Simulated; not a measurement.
# Pr4Ir8, r2SCAN +U: a self-consistent calculation at fixed positions

Program: an electronic-structure code (development build), plane waves with its own PAW datasets. The cell matches entry 1523725 of the Crystallography Open Database, at 1.039 times its volume per atom.

## Input

Lengths are in Å, energies in eV and positions fractional. Keys for the starting density, mixing and convergence are left out.

```yaml
crystal:
  lattice:
    - [0.0, 3.85988744, 3.85988744]
    - [7.71977487, 0.0, 7.71977487]
    - [3.85988744, 3.85988744, 0.0]
  atoms:
    - { symbol: Pr, position: [0.0, 0.0, 0.0] }
    - { symbol: Pr, position: [0.0, 0.5, 0.0] }
    - { symbol: Pr, position: [0.25, 0.125, 0.25] }
    - { symbol: Pr, position: [0.25, 0.625, 0.25] }
    - { symbol: Ir, position: [0.625, 0.3125, 0.625] }
    - { symbol: Ir, position: [0.625, 0.8125, 0.625] }
    - { symbol: Ir, position: [0.125, 0.3125, 0.625] }
    - { symbol: Ir, position: [0.125, 0.8125, 0.625] }
    - { symbol: Ir, position: [0.625, 0.3125, 0.125] }
    - { symbol: Ir, position: [0.625, 0.8125, 0.125] }
    - { symbol: Ir, position: [0.625, 0.0625, 0.625] }
    - { symbol: Ir, position: [0.625, 0.5625, 0.625] }
kpoints:
  mp_grid: { grid: [4, 2, 4], shift: [0.0, 0.5, 0.0] }
magnetization:
  spin_polarized: true
scf:
  occupations: { method: cold, width: 0.027 }
hamiltonian:
  pseudopotentials: { kind: paw }
  xc: r2scan
  hubbard:
    projectors: all-electron-ortho-atomic
    sites:
      - { species: Ir, l: d, u_eff: 0.57 }
      - { species: Pr, l: f, u_eff: 5.57 }
basis:
  ecutwfc: 500
```

## Result

- Free energy: -123388.3149 eV per cell, -10282.3596 eV per atom (its zero depends on the PAW datasets)
- Energy extrapolated to zero smearing: -123388.3148 eV per cell
- Valence electrons: 188
- k-points at the start of the run: 16 (the crystal's symmetry wasn't imposed)
- Spin: collinear
- Total spin moment of the cell: about 8.1 μB

Electrons near each atom are the smooth valence density's integral over a sphere (radii in Å: Pr 1.40, Ir 1.40). The spheres may overlap, only waves up to 11 Å⁻¹ are summed, and the values aren't ionic charges. The spin moments are the program's own, from other spheres that don't overlap.

| Atom | Electrons | Spin moment, μB |
|---|---|---|
| Pr 1 | 10.45 | 2.05 |
| Pr 2 | 10.45 | 2.05 |
| Pr 3 | 10.45 | 2.05 |
| Pr 4 | 10.45 | 2.05 |
| Ir 5 | 16.08 | -0.06 |
| Ir 6 | 16.08 | -0.06 |
| Ir 7 | 16.08 | -0.06 |
| Ir 8 | 16.08 | -0.06 |
| Ir 9 | 16.08 | -0.07 |
| Ir 10 | 16.08 | -0.07 |
| Ir 11 | 16.08 | -0.05 |
| Ir 12 | 16.08 | -0.05 |

Long-wave Fourier components of the smooth valence density, as its integral over the cell times exp(-iG·r), in electrons:

| h k l | d, Å | Re | Im |
|---|---|---|---|
| 0 0 1 | 4.457 | -20.4 | 20.4 |
| 1 0 0 | 4.457 | -20.4 | 20.4 |
| 1 2 1 | 4.457 | -20.4 | -20.4 |
| 0 2 0 | 4.457 | -20.5 | 20.5 |
| 1 0 -1 | 2.729 | 18.9 | 0.00 |
| 1 2 2 | 2.729 | 18.9 | 0.00 |
| 2 2 1 | 2.729 | 18.8 | 0.00 |
| 0 2 -1 | 2.729 | 18.8 | 0.00 |
| 1 -2 0 | 2.729 | 18.8 | 0.00 |
| 1 4 1 | 2.729 | 18.8 | 0.00 |
| 2 2 2 | 2.328 | 27.9 | -27.9 |
| 1 0 2 | 2.328 | 28.0 | 28.0 |
| 2 0 1 | 2.328 | 27.9 | 27.9 |
| 0 2 2 | 2.328 | 28.0 | 28.0 |

This state isn't known to be the ground state. An open f shell has many self-consistent states, and a run often ends in a higher one.
